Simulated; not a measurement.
# AuMg2Ge2, r2SCAN: a self-consistent calculation at fixed positions

Program: an electronic-structure code (development build), plane waves with its own PAW datasets. The cell is a known structure type with other elements put in, then strained and with its atoms displaced. It was generated, and needn't be a real material.

## Input

Lengths are in Å, energies in eV and positions fractional. Keys for the starting density, mixing and convergence are left out.

```yaml
crystal:
  lattice:
    - [4.3041, 0.014522, -0.047851]
    - [-2.139473, 3.706979, 0.012264]
    - [-0.077834, -0.021902, 6.861869]
  atoms:
    - { symbol: Au, position: [0.01485, 0.979898, 0.999286] }
    - { symbol: Mg, position: [0.378542, 0.703805, 0.637816] }
    - { symbol: Mg, position: [0.646968, 0.333328, 0.370719] }
    - { symbol: Ge, position: [0.39006, 0.696686, 0.250903] }
    - { symbol: Ge, position: [0.659651, 0.257076, 0.799681] }
kpoints:
  mp_grid: { grid: [5, 5, 3], shift: [0.5, 0.5, 0.0] }
magnetization:
  spin_polarized: false
scf:
  occupations: { method: fermi_dirac }
  lower_state_search: "off"
hamiltonian:
  pseudopotentials: { kind: paw }
  xc: r2scan
basis:
  ecutwfc: 500
```

## Result

- Free energy: -25620.7365 eV per cell, -5124.1473 eV per atom (its zero depends on the PAW datasets)
- Energy extrapolated to zero smearing: -25620.7004 eV per cell
- Valence electrons: 67
- k-points at the start of the run: 38
- Spin: not polarised

Electrons near each atom are the smooth valence density's integral over a sphere (radii in Å: Au 1.40, Mg 1.40, Ge 1.40). The spheres may overlap, only waves up to 11 Å⁻¹ are summed, and the values aren't ionic charges.

| Atom | Electrons |
|---|---|
| Au 1 | 17.69 |
| Mg 2 | 9.05 |
| Mg 3 | 9.05 |
| Ge 4 | 12.93 |
| Ge 5 | 12.89 |

Long-wave Fourier components of the smooth valence density, as its integral over the cell times exp(-iG·r), in electrons:

| h k l | d, Å | Re | Im |
|---|---|---|---|
| 0 0 1 | 6.861 | 8.92 | -0.26 |
| 1 0 0 | 3.734 | -10.7 | 1.75 |
| 0 1 0 | 3.714 | 3.62 | 1.87 |
| 1 -1 0 | 3.713 | -5.69 | 0.71 |
| 0 0 2 | 3.430 | -7.42 | 6.46 |
| 1 0 -1 | 3.312 | 24.2 | -1.17 |
| 1 -1 -1 | 3.288 | 8.71 | 0.64 |
| 0 1 -1 | 3.275 | 6.97 | -5.83 |
| 0 1 1 | 3.258 | 25.4 | 2.32 |
| 1 0 1 | 3.249 | 10.9 | 2.62 |
| 1 -1 1 | 3.243 | 19.1 | -8.95 |
| 1 0 -2 | 2.555 | 35.2 | 1.10 |
| 1 -1 -2 | 2.540 | 4.53 | -3.15 |
| 0 1 -2 | 2.528 | -3.37 | 0.98 |

This state isn't known to be the ground state.
